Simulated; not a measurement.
# Ag2Sb2La2, r2SCAN: a self-consistent calculation at fixed positions

Program: an electronic-structure code (development build), plane waves with its own PAW datasets. The cell is a known structure type with other elements put in, then strained and with its atoms displaced. It was generated, and needn't be a real material.

## Input

Lengths are in Å, energies in eV and positions fractional. Keys for the starting density, mixing and convergence are left out.

```yaml
crystal:
  lattice:
    - [4.953218, -0.001205, 0.002402]
    - [-2.477652, 4.291219, -0.002882]
    - [0.003767, -0.003044, 7.770889]
  atoms:
    - { symbol: Ag, position: [0.654971, 0.320341, 0.304502] }
    - { symbol: Ag, position: [0.340232, 0.672273, 0.799354] }
    - { symbol: Sb, position: [0.677102, 0.340778, 0.725282] }
    - { symbol: Sb, position: [0.314246, 0.66428, 0.219468] }
    - { symbol: La, position: [0.004785, 0.009008, 0.007955] }
    - { symbol: La, position: [0.988806, 0.992892, 0.498052] }
kpoints:
  mp_grid: { grid: [4, 4, 3], shift: [0.0, 0.0, 0.5] }
magnetization:
  spin_polarized: false
scf:
  occupations: { method: fermi_dirac }
  lower_state_search: "off"
hamiltonian:
  pseudopotentials: { kind: paw }
  xc: r2scan
basis:
  ecutwfc: 500
```

## Result

- Free energy: -40740.1729 eV per cell, -6790.0288 eV per atom (its zero depends on the PAW datasets)
- Energy extrapolated to zero smearing: -40740.0932 eV per cell
- Valence electrons: 90
- k-points at the start of the run: 26
- Spin: not polarised

Electrons near each atom are the smooth valence density's integral over a sphere (radii in Å: Ag 1.40, Sb 1.40, La 1.40). The spheres may overlap, only waves up to 11 Å⁻¹ are summed, and the values aren't ionic charges.

| Atom | Electrons |
|---|---|
| Ag 1 | 18.08 |
| Ag 2 | 18.07 |
| Sb 3 | 13.16 |
| Sb 4 | 13.19 |
| La 5 | 8.17 |
| La 6 | 8.17 |

Long-wave Fourier components of the smooth valence density, as its integral over the cell times exp(-iG·r), in electrons:

| h k l | d, Å | Re | Im |
|---|---|---|---|
| 0 0 1 | 7.771 | -0.07 | -0.30 |
| 1 -1 0 | 4.291 | -15.2 | -0.08 |
| 0 1 0 | 4.291 | -13.1 | -0.20 |
| 1 0 0 | 4.289 | -13.7 | -0.26 |
| 0 0 2 | 3.885 | -32.3 | 10.2 |
| 1 -1 1 | 3.758 | -6.60 | 11.5 |
| 0 1 -1 | 3.757 | 6.81 | 12.1 |
| 1 0 1 | 3.756 | 4.43 | -12.2 |
| 0 1 1 | 3.755 | -7.12 | 9.53 |
| 1 0 -1 | 3.754 | -3.83 | -11.0 |
| 1 -1 -1 | 3.754 | 6.49 | 10.6 |
| 1 -1 2 | 2.882 | 26.7 | -4.23 |
| 0 1 -2 | 2.881 | 23.2 | 3.63 |
| 1 0 2 | 2.880 | 23.6 | -5.34 |

This state isn't known to be the ground state.
